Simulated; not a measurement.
# I2, PBE: a self-consistent calculation at fixed positions

Program: an electronic-structure code (development build), plane waves with its own PAW datasets. The system is an isolated atom, molecule or cluster in a periodic box.

## Input

Lengths are in Å, energies in eV and positions fractional. Keys for the starting density, mixing and convergence are left out.

```yaml
crystal:
  lattice:
    - [11.722046, 0.0, 0.0]
    - [0.0, 10.830831, 0.0]
    - [0.0, 0.0, 9.508919]
  atoms:
    - { symbol: I, position: [0.02264, 0.414837, 0.436398] }
    - { symbol: I, position: [0.770897, 0.642145, 0.395253] }
kpoints:
  mp_grid: { grid: [1, 1, 1], shift: [0.0, 0.0, 0.0] }
magnetization:
  spin_polarized: false
scf:
  occupations: { method: fermi_dirac }
  lower_state_search: "off"
hamiltonian:
  pseudopotentials: { kind: paw }
  xc: pbe
basis:
  ecutwfc: 420
```

## Result

- Free energy: -15023.8056 eV per cell, -7511.9028 eV per atom (its zero depends on the PAW datasets)
- Energy extrapolated to zero smearing: -15023.6334 eV per cell
- Valence electrons: 34
- k-points at the start of the run: 1
- Spin: not polarised

Electrons near each atom are the smooth valence density's integral over a sphere (radii in Å: I 1.40). The spheres may overlap, only waves up to 11 Å⁻¹ are summed, and the values aren't ionic charges.

| Atom | Electrons |
|---|---|
| I 1 | 14.87 |
| I 2 | 14.87 |

Long-wave Fourier components of the smooth valence density, as its integral over the cell times exp(-iG·r), in electrons:

| h k l | d, Å | Re | Im |
|---|---|---|---|
| 1 0 0 | 11.722 | 18.3 | 13.9 |
| 0 1 0 | 10.831 | -24.1 | 4.36 |
| 0 0 1 | 9.509 | -27.3 | -16.0 |
| 1 1 0 | 7.955 | -27.6 | -14.0 |
| 1 -1 0 | 7.955 | -1.43 | -1.56 |
| 1 0 1 | 7.385 | -7.13 | -17.2 |
| 1 0 -1 | 7.385 | -24.0 | -2.89 |
| 0 1 1 | 7.146 | 23.8 | 8.70 |
| 0 1 -1 | 7.146 | 15.4 | -13.2 |
| 1 1 1 | 6.101 | 15.5 | 24.1 |
| 1 1 -1 | 6.101 | 29.1 | -1.73 |
| 1 -1 1 | 6.101 | -0.38 | -1.76 |
| 1 -1 -1 | 6.101 | 5.49 | 1.69 |
| 2 0 0 | 5.861 | -0.07 | -0.25 |

This state isn't known to be the ground state.
